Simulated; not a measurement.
# S4Yb2Na2, r2SCAN: a self-consistent calculation at fixed positions

Program: an electronic-structure code (development build), plane waves with its own PAW datasets. The cell is a known structure type with other elements put in, at an estimated volume. It was generated, and needn't be a real material.

## Input

Lengths are in Å, energies in eV and positions fractional. Keys for the starting density, mixing and convergence are left out.

```yaml
crystal:
  lattice:
    - [1.721543, 2.981796, 0.0]
    - [-1.721543, 2.981796, 0.0]
    - [0.0, 0.0, 15.220502]
  atoms:
    - { symbol: S, position: [0.3333, 0.3334, 0.141] }
    - { symbol: S, position: [0.6666, 0.6667, 0.641] }
    - { symbol: S, position: [0.3333, 0.3334, 0.359] }
    - { symbol: S, position: [0.6667, 0.6667, 0.859] }
    - { symbol: Yb, position: [0.0, 0.0, 0.25] }
    - { symbol: Yb, position: [0.0, 0.0, 0.75] }
    - { symbol: Na, position: [0.0, 0.0, 0.0] }
    - { symbol: Na, position: [0.0, 0.0, 0.5] }
kpoints:
  mp_grid: { grid: [6, 6, 2], shift: [0.0, 0.0, 0.0] }
magnetization:
  spin_polarized: false
scf:
  occupations: { method: fermi_dirac }
  lower_state_search: standard
hamiltonian:
  pseudopotentials: { kind: paw }
  xc: r2scan
basis:
  ecutwfc: 500
```

## Result

- Free energy: -34223.8880 eV per cell, -4277.9860 eV per atom (its zero depends on the PAW datasets)
- Energy extrapolated to zero smearing: -34223.7065 eV per cell
- Valence electrons: 90
- k-points at the start of the run: 26
- Spin: not polarised

Electrons near each atom are the smooth valence density's integral over a sphere (radii in Å: S 1.32, Yb 1.40, Na 1.40). The spheres may overlap, only waves up to 11 Å⁻¹ are summed, and the values aren't ionic charges.

| Atom | Electrons |
|---|---|
| S 1 | 5.50 |
| S 2 | 5.50 |
| S 3 | 5.50 |
| S 4 | 5.50 |
| Yb 5 | 22.31 |
| Yb 6 | 22.31 |
| Na 7 | 8.26 |
| Na 8 | 8.26 |

Long-wave Fourier components of the smooth valence density, as the integral over the cell of the density times exp(-iG·r), in electrons:

| h k l | d, Å | Re | Im |
|---|---|---|---|
| 0 0 2 | 7.610 | -32.0 | 0.00 |
| 0 0 4 | 3.805 | 37.5 | 0.00 |
| 0 1 0 | 2.982 | 40.7 | 0.00 |
| 1 0 0 | 2.982 | 40.7 | 0.00 |
| 1 1 0 | 2.982 | 40.7 | 0.00 |
| 0 1 1 | 2.926 | -7.04 | 0.00 |
| 0 1 -1 | 2.926 | 7.04 | 0.00 |
| 1 0 1 | 2.926 | -7.04 | 0.00 |
| 1 0 -1 | 2.926 | 7.04 | 0.00 |
| 1 1 1 | 2.926 | 7.04 | 0.00 |
| 1 1 -1 | 2.926 | -7.04 | 0.00 |
| 0 1 2 | 2.776 | -17.4 | 0.00 |
| 0 1 -2 | 2.776 | -17.4 | 0.00 |
| 1 0 2 | 2.776 | -17.4 | 0.00 |

This state isn't known to be the ground state.
